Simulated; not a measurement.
# Dy4Cd4Au4, r2SCAN +U: a self-consistent calculation at fixed positions

Program: an electronic-structure code (development build), plane waves with its own PAW datasets. The cell is a known structure type with other elements put in, at an estimated volume. It was generated, and needn't be a real material.

## Input

Lengths are in Å, energies in eV and positions fractional. Keys for the starting density, mixing and convergence are left out.

```yaml
crystal:
  lattice:
    - [7.348748, 0.0, 0.0]
    - [0.0, 4.348542, 0.0]
    - [0.0, 0.0, 8.796722]
  atoms:
    - { symbol: Dy, position: [0.04325, 0.25, 0.6799] }
    - { symbol: Dy, position: [0.45675, 0.75, 0.1799] }
    - { symbol: Dy, position: [0.54325, 0.25, 0.8201] }
    - { symbol: Dy, position: [0.95675, 0.75, 0.3201] }
    - { symbol: Cd, position: [0.1398, 0.25, 0.05949] }
    - { symbol: Cd, position: [0.3602, 0.75, 0.55949] }
    - { symbol: Cd, position: [0.6398, 0.25, 0.44051] }
    - { symbol: Cd, position: [0.8602, 0.75, 0.94051] }
    - { symbol: Au, position: [0.24977, 0.25, 0.36901] }
    - { symbol: Au, position: [0.25023, 0.75, 0.86901] }
    - { symbol: Au, position: [0.74977, 0.25, 0.13099] }
    - { symbol: Au, position: [0.75023, 0.75, 0.63099] }
kpoints:
  mp_grid: { grid: [3, 4, 2], shift: [0.5, 0.5, 0.0] }
magnetization:
  spin_polarized: false
scf:
  occupations: { method: methfessel_paxton, width: 0.0424 }
hamiltonian:
  pseudopotentials: { kind: paw }
  xc: r2scan
  hubbard:
    projectors: all-electron-ortho-atomic
    sites: [{ species: Au, l: d, u_eff: 3.17 }]
basis:
  ecutwfc: 500
```

## Result

- Free energy: -128186.2958 eV per cell, -10682.1913 eV per atom (its zero depends on the PAW datasets)
- Energy extrapolated to zero smearing: -128186.2976 eV per cell
- Valence electrons: 236
- k-points at the start of the run: 8
- Spin: not polarised

Electrons near each atom are the smooth valence density's integral over a sphere (radii in Å: Dy 1.40, Cd 1.40, Au 1.40). The spheres may overlap, only waves up to 11 Å⁻¹ are summed, and the values aren't ionic charges.

| Atom | Electrons |
|---|---|
| Dy 1 | 17.77 |
| Dy 2 | 17.77 |
| Dy 3 | 17.77 |
| Dy 4 | 17.77 |
| Cd 5 | 18.81 |
| Cd 6 | 18.81 |
| Cd 7 | 18.81 |
| Cd 8 | 18.81 |
| Au 9 | 18.00 |
| Au 10 | 18.00 |
| Au 11 | 18.00 |
| Au 12 | 18.00 |

Eigenvalues of the Hubbard occupation matrices (for one spin):

- Au 9 5d: 0.97 0.97 0.97 0.97 0.98
- Au 10 5d: 0.97 0.97 0.97 0.97 0.98
- Au 11 5d: 0.97 0.97 0.97 0.97 0.98
- Au 12 5d: 0.97 0.97 0.97 0.97 0.98

Long-wave Fourier components of the smooth valence density, as the integral over the cell of the density times exp(-iG·r), in electrons:

| h k l | d, Å | Re | Im |
|---|---|---|---|
| 1 0 1 | 5.640 | 13.8 | 0.00 |
| 1 0 -1 | 5.640 | 13.8 | 0.00 |
| 0 0 2 | 4.398 | 3.79 | 0.00 |
| 0 1 1 | 3.898 | -11.2 | 0.00 |
| 0 1 -1 | 3.898 | 11.2 | 0.00 |
| 1 0 2 | 3.774 | 11.5 | 0.00 |
| 1 0 -2 | 3.774 | -11.5 | 0.00 |
| 2 0 0 | 3.674 | -17.2 | 0.00 |
| 1 1 1 | 3.444 | -0.06 | 0.00 |
| 1 1 -1 | 3.444 | -0.06 | 0.00 |
| 1 -1 1 | 3.444 | 0.06 | 0.00 |
| 1 -1 -1 | 3.444 | 0.06 | 0.00 |
| 2 0 1 | 3.390 | 4.50 | 0.00 |
| 2 0 -1 | 3.390 | -4.50 | 0.00 |

A later search on this cell and these settings reached a state 5.1 meV per atom lower, so the state above isn't the ground state. Spin polarisation was switched off, and a magnetic state may lie much lower.
